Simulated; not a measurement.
# RbAg2Sn2, PBE with spin-orbit coupling: a self-consistent calculation at fixed positions

Program: an electronic-structure code (development build), plane waves with its own PAW datasets. The cell is a known structure type with other elements put in, at an estimated volume, with no exact symmetry. It was generated, and needn't be a real material.

## Input

Lengths are in Å, energies in eV and positions fractional. Keys for the starting density, mixing and convergence are left out.

```yaml
crystal:
  lattice:
    - [0.01693716, 4.99745553, -0.01867122]
    - [5.06243171, 0.01693716, -0.00082305]
    - [2.54065561, 2.52922598, -5.95064753]
  atoms:
    - { symbol: Rb, position: [0.002755, 0.992638, 0.014687] }
    - { symbol: Ag, position: [0.75223, 0.233465, 0.515195] }
    - { symbol: Ag, position: [0.260673, 0.738508, 0.509951] }
    - { symbol: Sn, position: [0.374191, 0.381783, 0.249771] }
    - { symbol: Sn, position: [0.632343, 0.627199, 0.746835] }
kpoints:
  mp_grid: { grid: [4, 4, 3], shift: [0.5, 0.0, 0.5] }
magnetization:
  noncollinear: true
  spin_orbit: true
scf:
  occupations: { method: gaussian, width: 0.2518 }
hamiltonian:
  pseudopotentials: { kind: paw_fr }
  xc: pbe
basis:
  ecutwfc: 420
```

## Result

- Free energy: -30506.7340 eV per cell, -6101.3468 eV per atom (its zero depends on the PAW datasets)
- Energy extrapolated to zero smearing: -30506.6890 eV per cell
- Valence electrons: 75
- k-points at the start of the run: 24
- Spin: spinor wavefunctions, with every site's spin moment under 0.01 μB

Electrons near each atom are the smooth valence density's integral over a sphere (radii in Å: Rb 1.40, Ag 1.40, Sn 1.40). The spheres may overlap, only waves up to 11 Å⁻¹ are summed, and the values aren't ionic charges.

| Atom | Electrons |
|---|---|
| Rb 1 | 7.47 |
| Ag 2 | 17.98 |
| Ag 3 | 17.98 |
| Sn 4 | 12.16 |
| Sn 5 | 12.20 |

Long-wave Fourier components of the smooth valence density, as its integral over the cell times exp(-iG·r), in electrons:

| h k l | d, Å | Re | Im |
|---|---|---|---|
| 0 0 1 | 5.941 | -27.0 | 2.03 |
| 0 1 1 | 4.658 | -8.74 | -0.03 |
| 0 1 0 | 4.657 | -8.83 | 0.77 |
| 1 0 1 | 4.619 | -9.05 | -0.56 |
| 1 0 0 | 4.594 | -9.51 | 0.24 |
| 1 1 1 | 3.568 | -4.56 | -0.14 |
| 1 -1 0 | 3.545 | -4.36 | 3.43 |
| 0 1 2 | 3.120 | 16.1 | -0.67 |
| 0 1 -1 | 3.119 | 15.3 | 0.01 |
| 1 0 2 | 3.115 | 16.2 | -0.90 |
| 1 0 -1 | 3.093 | 17.6 | -0.01 |
| 1 1 2 | 3.067 | 29.6 | -3.48 |
| 1 1 0 | 3.052 | 29.6 | 1.34 |
| 1 -1 1 | 3.051 | 29.7 | -5.92 |

This state isn't known to be the ground state.
